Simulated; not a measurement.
# Cs2Br6Fe2, PBEsol +U: a self-consistent calculation at fixed positions

Program: an electronic-structure code (development build), plane waves with its own PAW datasets. The cell is a slab in vacuum. It was generated, and needn't be a real material.

## Input

Lengths are in Å, energies in eV and positions fractional. Keys for the starting density, mixing and convergence are left out.

```yaml
crystal:
  lattice:
    - [7.633216, 0.0, 0.0]
    - [3.498351, 8.844542, 0.0]
    - [0.0, 0.0, 20.87449584]
  atoms:
    - { symbol: Cs, position: [0.475115, 0.032504, 0.52923925] }
    - { symbol: Cs, position: [0.760849, 0.457051, 0.49129603] }
    - { symbol: Br, position: [0.367386, 0.718265, 0.5878335] }
    - { symbol: Br, position: [0.353981, 0.770872, 0.41750507] }
    - { symbol: Br, position: [0.264744, 0.469078, 0.49416883] }
    - { symbol: Br, position: [0.871756, 0.784839, 0.42769838] }
    - { symbol: Br, position: [0.910013, 0.720136, 0.59280454] }
    - { symbol: Br, position: [0.992616, 0.021398, 0.52064554] }
    - { symbol: Fe, position: [0.011209, 0.967076, 0.40719546] }
    - { symbol: Fe, position: [0.111835, 0.760983, 0.50819491] }
kpoints:
  mp_grid: { grid: [3, 2, 1], shift: [0.0, 0.5, 0.0] }
magnetization:
  spin_polarized: false
scf:
  occupations: { method: gaussian, width: 0.0499 }
  lower_state_search: "off"
hamiltonian:
  pseudopotentials: { kind: paw }
  xc: pbesol
  hubbard:
    projectors: all-electron-ortho-atomic
    sites: [{ species: Fe, l: d, u_eff: 5.05 }]
efield:
  axis: 3
  dipole_correction: true
  amplitude: -0.156
basis:
  ecutwfc: 420
```

## Result

- Free energy: -36487.2826 eV per cell, -3648.7283 eV per atom (its zero depends on the PAW datasets)
- Energy extrapolated to zero smearing: -36487.2818 eV per cell
- Valence electrons: 92
- k-points at the start of the run: 3
- Spin: not polarised

Electrons near each atom are the smooth valence density's integral over a sphere (radii in Å: Cs 1.40, Br 1.40, Fe 1.40). The spheres may overlap, only waves up to 11 Å⁻¹ are summed, and the values aren't ionic charges.

| Atom | Electrons |
|---|---|
| Cs 1 | 6.67 |
| Cs 2 | 6.67 |
| Br 3 | 6.07 |
| Br 4 | 6.03 |
| Br 5 | 6.06 |
| Br 6 | 6.13 |
| Br 7 | 6.07 |
| Br 8 | 6.17 |
| Fe 9 | 15.16 |
| Fe 10 | 15.65 |

Eigenvalues of the Hubbard occupation matrices (for one spin):

- Fe 9 3d: 0.15 0.19 0.99 0.99 1.00
- Fe 10 3d: 0.21 0.23 0.98 0.98 0.99

Long-wave Fourier components of the smooth valence density, as the integral over the cell of the density times exp(-iG·r), in electrons:

| h k l | d, Å | Re | Im |
|---|---|---|---|
| 0 0 1 | 20.875 | -83.8 | -4.93 |
| 0 0 2 | 10.437 | 62.6 | 7.99 |
| 0 1 0 | 8.845 | 15.4 | 38.2 |
| 0 1 1 | 8.144 | -12.8 | -41.2 |
| 0 1 -1 | 8.144 | -13.1 | -26.1 |
| 1 0 0 | 7.098 | 26.4 | -12.4 |
| 0 0 3 | 6.958 | -36.3 | -7.89 |
| 1 1 0 | 6.915 | 26.4 | 13.8 |
| 0 1 2 | 6.748 | 5.82 | 33.9 |
| 0 1 -2 | 6.748 | 6.91 | 10.5 |
| 1 0 1 | 6.720 | -23.4 | 4.66 |
| 1 0 -1 | 6.720 | -23.9 | 19.0 |
| 1 1 1 | 6.564 | -23.9 | -21.2 |
| 1 1 -1 | 6.564 | -23.4 | -5.11 |

This state isn't known to be the ground state. Spin polarisation was switched off, and a magnetic state may lie much lower.
